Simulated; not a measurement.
# Cs2I6Pt, PBE: a self-consistent calculation at fixed positions

Program: an electronic-structure code (development build), plane waves with its own PAW datasets. The cell is a slab in vacuum. It was generated, and needn't be a real material.

## Input

Lengths are in Å, energies in eV and positions fractional. Keys for the starting density, mixing and convergence are left out.

```yaml
crystal:
  lattice:
    - [7.976047, 0.0, 0.0]
    - [3.767565, 6.925911, 0.0]
    - [0.0, 0.0, 20.80952863]
  atoms:
    - { symbol: Cs, position: [0.48415, 0.471774, 0.59153328] }
    - { symbol: Cs, position: [0.790477, 0.841924, 0.41738606] }
    - { symbol: I, position: [0.487294, 0.997668, 0.56538157] }
    - { symbol: I, position: [0.874725, 0.302838, 0.40846673] }
    - { symbol: I, position: [0.313948, 0.312031, 0.42429535] }
    - { symbol: I, position: [0.073278, 0.974341, 0.56162772] }
    - { symbol: I, position: [0.042749, 0.464209, 0.56939639] }
    - { symbol: I, position: [0.342428, 0.827501, 0.41861911] }
    - { symbol: Pt, position: [0.239299, 0.07365, 0.49646594] }
kpoints:
  mp_grid: { grid: [3, 3, 1], shift: [0.0, 0.0, 0.0] }
magnetization:
  spin_polarized: false
scf:
  occupations: { method: fermi_dirac, width: 0.0471 }
  lower_state_search: "off"
hamiltonian:
  pseudopotentials: { kind: paw }
  xc: pbe
efield:
  axis: 3
  dipole_correction: true
basis:
  ecutwfc: 420
```

## Result

- Free energy: -68944.8778 eV per cell, -7660.5420 eV per atom (its zero depends on the PAW datasets)
- Energy extrapolated to zero smearing: -68944.8728 eV per cell
- Valence electrons: 138
- k-points at the start of the run: 5
- Spin: not polarised

Electrons near each atom are the smooth valence density's integral over a sphere (radii in Å: Cs 1.40, I 1.40, Pt 1.40). The spheres may overlap, only waves up to 11 Å⁻¹ are summed, and the values aren't ionic charges.

| Atom | Electrons |
|---|---|
| Cs 1 | 6.68 |
| Cs 2 | 6.68 |
| I 3 | 15.37 |
| I 4 | 15.05 |
| I 5 | 15.12 |
| I 6 | 15.38 |
| I 7 | 15.07 |
| I 8 | 15.26 |
| Pt 9 | 17.62 |

Long-wave Fourier components of the smooth valence density, as its integral over the cell times exp(-iG·r), in electrons:

| h k l | d, Å | Re | Im |
|---|---|---|---|
| 0 0 1 | 20.809 | -123 | -4.93 |
| 0 0 2 | 10.405 | 82.0 | 6.59 |
| 1 0 0 | 7.006 | 5.66 | -38.1 |
| 0 0 3 | 6.936 | -30.6 | -3.47 |
| 0 1 0 | 6.926 | 23.0 | -18.5 |
| 1 1 0 | 6.816 | -16.8 | -29.2 |
| 1 0 1 | 6.640 | -3.96 | 37.7 |
| 1 0 -1 | 6.640 | -6.70 | 34.3 |
| 0 1 1 | 6.572 | -26.9 | 18.0 |
| 0 1 -1 | 6.572 | -18.8 | 15.2 |
| 1 1 1 | 6.478 | 10.5 | 23.5 |
| 1 1 -1 | 6.478 | 22.0 | 30.1 |
| 1 0 2 | 5.812 | 2.56 | -34.3 |
| 1 0 -2 | 5.812 | 6.20 | -26.0 |

This state isn't known to be the ground state.
